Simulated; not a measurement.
# CaMgC2O6, PBE: a self-consistent calculation at fixed positions

Program: an electronic-structure code (development build), plane waves with its own PAW datasets. The cell is a slab in vacuum. It was generated, and needn't be a real material.

## Input

Lengths are in Å, energies in eV and positions fractional. Keys for the starting density, mixing and convergence are left out.

```yaml
crystal:
  lattice:
    - [5.910853, 0.0, 0.0]
    - [0.025366, 4.755747, 0.0]
    - [0.0, 0.0, 11.970409]
  atoms:
    - { symbol: Ca, position: [0.24577, 0.357692, 0.193559] }
    - { symbol: Mg, position: [0.729127, 0.861577, 0.206435] }
    - { symbol: C, position: [0.771801, 0.340007, 0.058652] }
    - { symbol: C, position: [0.291929, 0.816054, 0.042021] }
    - { symbol: O, position: [0.048413, 0.982059, 0.267015] }
    - { symbol: O, position: [0.888358, 0.502585, 0.120665] }
    - { symbol: O, position: [0.795228, 0.053101, 0.060792] }
    - { symbol: O, position: [0.406181, 0.723043, 0.141509] }
    - { symbol: O, position: [0.571719, 0.203974, 0.267496] }
    - { symbol: O, position: [0.307018, 0.104506, 0.030919] }
kpoints:
  mp_grid: { grid: [3, 4, 1], shift: [0.5, 0.5, 0.0] }
magnetization:
  spin_polarized: false
scf:
  occupations: { method: fermi_dirac }
  lower_state_search: "off"
hamiltonian:
  pseudopotentials: { kind: paw }
  xc: pbe
basis:
  ecutwfc: 420
```

## Result

- Free energy: -7639.8660 eV per cell, -763.9866 eV per atom (its zero depends on the PAW datasets)
- Energy extrapolated to zero smearing: -7639.7020 eV per cell
- Valence electrons: 64
- k-points at the start of the run: 6
- Spin: not polarised

Electrons near each atom are the smooth valence density's integral over a sphere (radii in Å: Ca 1.40, Mg 1.40, C 1.06, O 0.95). The spheres may overlap, only waves up to 11 Å⁻¹ are summed, and the values aren't ionic charges.

| Atom | Electrons |
|---|---|
| Ca 1 | 8.72 |
| Mg 2 | 9.37 |
| C 3 | 4.65 |
| C 4 | 4.15 |
| O 5 | 5.39 |
| O 6 | 5.88 |
| O 7 | 5.72 |
| O 8 | 5.76 |
| O 9 | 5.44 |
| O 10 | 5.69 |

Long-wave Fourier components of the smooth valence density, as its integral over the cell times exp(-iG·r), in electrons:

| h k l | d, Å | Re | Im |
|---|---|---|---|
| 0 0 1 | 11.970 | 31.0 | -44.2 |
| 0 0 2 | 5.985 | -11.1 | -28.3 |
| 1 0 0 | 5.911 | -1.84 | 1.84 |
| 1 0 1 | 5.300 | 1.89 | 0.95 |
| 1 0 -1 | 5.300 | -3.82 | -1.31 |
| 0 1 0 | 4.756 | 10.5 | -3.68 |
| 0 1 1 | 4.420 | 1.78 | -6.66 |
| 0 1 -1 | 4.420 | 4.39 | 5.00 |
| 1 0 2 | 4.206 | 2.54 | -1.97 |
| 1 0 -2 | 4.206 | -1.33 | -3.11 |
| 0 0 3 | 3.990 | -6.97 | 0.67 |
| 0 1 2 | 3.723 | 2.35 | 1.66 |
| 0 1 -2 | 3.723 | -3.75 | -4.34 |
| 1 1 0 | 3.715 | -3.67 | 3.83 |

This state isn't known to be the ground state.
